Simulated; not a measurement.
# Pt2As2Sr2, r2SCAN: a self-consistent calculation at fixed positions

Program: an electronic-structure code (development build), plane waves with its own PAW datasets. The cell is a known structure type with other elements put in, then strained and with its atoms displaced. It was generated, and needn't be a real material.

## Input

Lengths are in Å, energies in eV and positions fractional. Keys for the starting density, mixing and convergence are left out.

```yaml
crystal:
  lattice:
    - [2.169379, 3.910354, -0.039758]
    - [-2.264994, 3.965558, 0.01442]
    - [-0.097071, -0.02621, 8.143638]
  atoms:
    - { symbol: Pt, position: [0.985181, 0.000105, 0.993592] }
    - { symbol: Pt, position: [0.000232, 0.014714, 0.492596] }
    - { symbol: As, position: [0.322404, 0.341837, 0.746418] }
    - { symbol: As, position: [0.643874, 0.666551, 0.244422] }
    - { symbol: Sr, position: [0.319929, 0.346396, 0.25793] }
    - { symbol: Sr, position: [0.664462, 0.653692, 0.756797] }
kpoints:
  mp_grid: { grid: [5, 5, 3], shift: [0.0, 0.5, 0.0] }
magnetization:
  spin_polarized: false
scf:
  occupations: { method: fermi_dirac, width: 0.0279 }
  lower_state_search: "off"
hamiltonian:
  pseudopotentials: { kind: paw }
  xc: r2scan
basis:
  ecutwfc: 500
```

## Result

- Free energy: -41910.5839 eV per cell, -6985.0973 eV per atom (its zero depends on the PAW datasets)
- Energy extrapolated to zero smearing: -41910.5806 eV per cell
- Valence electrons: 86
- k-points at the start of the run: 38
- Spin: not polarised

Electrons near each atom are the smooth valence density's integral over a sphere (radii in Å: Pt 1.40, As 1.40, Sr 1.40). The spheres may overlap, only waves up to 11 Å⁻¹ are summed, and the values aren't ionic charges.

| Atom | Electrons |
|---|---|
| Pt 1 | 16.73 |
| Pt 2 | 16.74 |
| As 3 | 14.08 |
| As 4 | 14.07 |
| Sr 5 | 8.34 |
| Sr 6 | 8.34 |

Long-wave Fourier components of the smooth valence density, as its integral over the cell times exp(-iG·r), in electrons:

| h k l | d, Å | Re | Im |
|---|---|---|---|
| 0 0 1 | 8.142 | 0.12 | -0.10 |
| 0 0 2 | 4.071 | -9.15 | 2.18 |
| 1 1 0 | 3.937 | 10.7 | -1.12 |
| 0 1 0 | 3.904 | 7.49 | -0.92 |
| 1 0 0 | 3.822 | 8.47 | -0.37 |
| 1 1 -1 | 3.554 | 10.2 | 2.49 |
| 0 1 1 | 3.545 | 9.78 | 1.54 |
| 1 1 1 | 3.535 | -10.1 | 0.11 |
| 0 1 -1 | 3.496 | -9.74 | 2.67 |
| 1 0 -1 | 3.493 | -9.12 | 0.72 |
| 1 0 1 | 3.428 | 8.75 | 3.53 |
| 0 1 2 | 2.843 | 35.9 | 0.70 |
| 1 1 -2 | 2.840 | 33.3 | -1.03 |
| 1 0 -2 | 2.821 | 34.4 | 0.19 |

This state isn't known to be the ground state.
